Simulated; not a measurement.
# Ba4As4Zn2, a composed functional: a self-consistent calculation at fixed positions

Program: an electronic-structure code (development build), plane waves with its own PAW datasets. The cell matches entry 4315625 of the Crystallography Open Database, at 0.998 times its volume per atom.

## Input

Lengths are in Å, energies in eV and positions fractional. Keys for the starting density, mixing and convergence are left out.

```yaml
crystal:
  lattice:
    - [0.0, 0.0, 6.537532]
    - [6.695948, -3.437177, 3.268766]
    - [6.695948, 3.437177, -3.268766]
  atoms:
    - { symbol: Ba, position: [0.30525, 0.05533, 0.66583] }
    - { symbol: Ba, position: [0.69475, 0.94467, 0.33417] }
    - { symbol: Ba, position: [0.19475, 0.66583, 0.05533] }
    - { symbol: Ba, position: [0.80525, 0.33417, 0.94467] }
    - { symbol: As, position: [0.2974, 0.81087, 0.40567] }
    - { symbol: As, position: [0.7026, 0.18913, 0.59433] }
    - { symbol: As, position: [0.2026, 0.40567, 0.81087] }
    - { symbol: As, position: [0.7974, 0.59433, 0.18913] }
    - { symbol: Zn, position: [0.25, 0.5, 0.5] }
    - { symbol: Zn, position: [0.75, 0.5, 0.5] }
kpoints:
  mp_grid: { grid: [2, 2, 2], shift: [0, 0, 0] }
magnetization:
  spin_polarized: false
scf:
  occupations: { method: fermi_dirac, width: 0.0289 }
hamiltonian:
  pseudopotentials: { kind: paw }
  xc:
    exchange: pbe
    correlation: pbe
    exx: { coeff: 0.278, omega: 0.117 }
basis:
  ecutwfc: 420
```

## Result

The hybrid ran on the mesh above. Its free energy and density were then corrected to a 4×3×3 mesh, by adding the change that a PBE run showed between the two meshes.

- Free energy: -49898.2838 eV per cell, -4989.8284 eV per atom (its zero depends on the PAW datasets)
- Valence electrons: 124
- k-points at the start of the run: 5
- Spin: not polarised

Electrons near each atom are the smooth valence density's integral over a sphere (radii in Å: Ba 1.40, As 1.40, Zn 1.40). The spheres may overlap, only waves up to 11 Å⁻¹ are summed, and the values aren't ionic charges.

| Atom | Electrons |
|---|---|
| Ba 1 | 7.36 |
| Ba 2 | 7.36 |
| Ba 3 | 7.36 |
| Ba 4 | 7.36 |
| As 5 | 14.14 |
| As 6 | 14.14 |
| As 7 | 14.14 |
| As 8 | 14.14 |
| Zn 9 | 11.33 |
| Zn 10 | 11.33 |

Long-wave Fourier components of the smooth valence density, as the integral over the cell of the density times exp(-iG·r), in electrons:

| h k l | d, Å | Re | Im |
|---|---|---|---|
| 0 1 1 | 6.696 | 28.1 | 0.00 |
| 0 0 1 | 6.116 | -27.7 | 0.00 |
| 0 1 0 | 6.116 | -27.7 | 0.00 |
| 1 2 0 | 3.867 | 25.5 | 0.00 |
| 1 -1 -1 | 3.867 | 25.5 | 0.00 |
| 1 0 -2 | 3.867 | -25.5 | 0.00 |
| 1 1 1 | 3.867 | -25.5 | 0.00 |
| 0 1 2 | 3.744 | -18.0 | 0.00 |
| 0 2 1 | 3.744 | -18.0 | 0.00 |
| 0 1 -1 | 3.437 | -31.7 | 0.00 |
| 0 2 2 | 3.348 | -37.2 | 0.00 |
| 2 1 -1 | 3.269 | 41.2 | 0.00 |
| 0 0 2 | 3.058 | 11.8 | 0.00 |
| 0 2 0 | 3.058 | 11.8 | 0.00 |

This state isn't known to be the ground state.
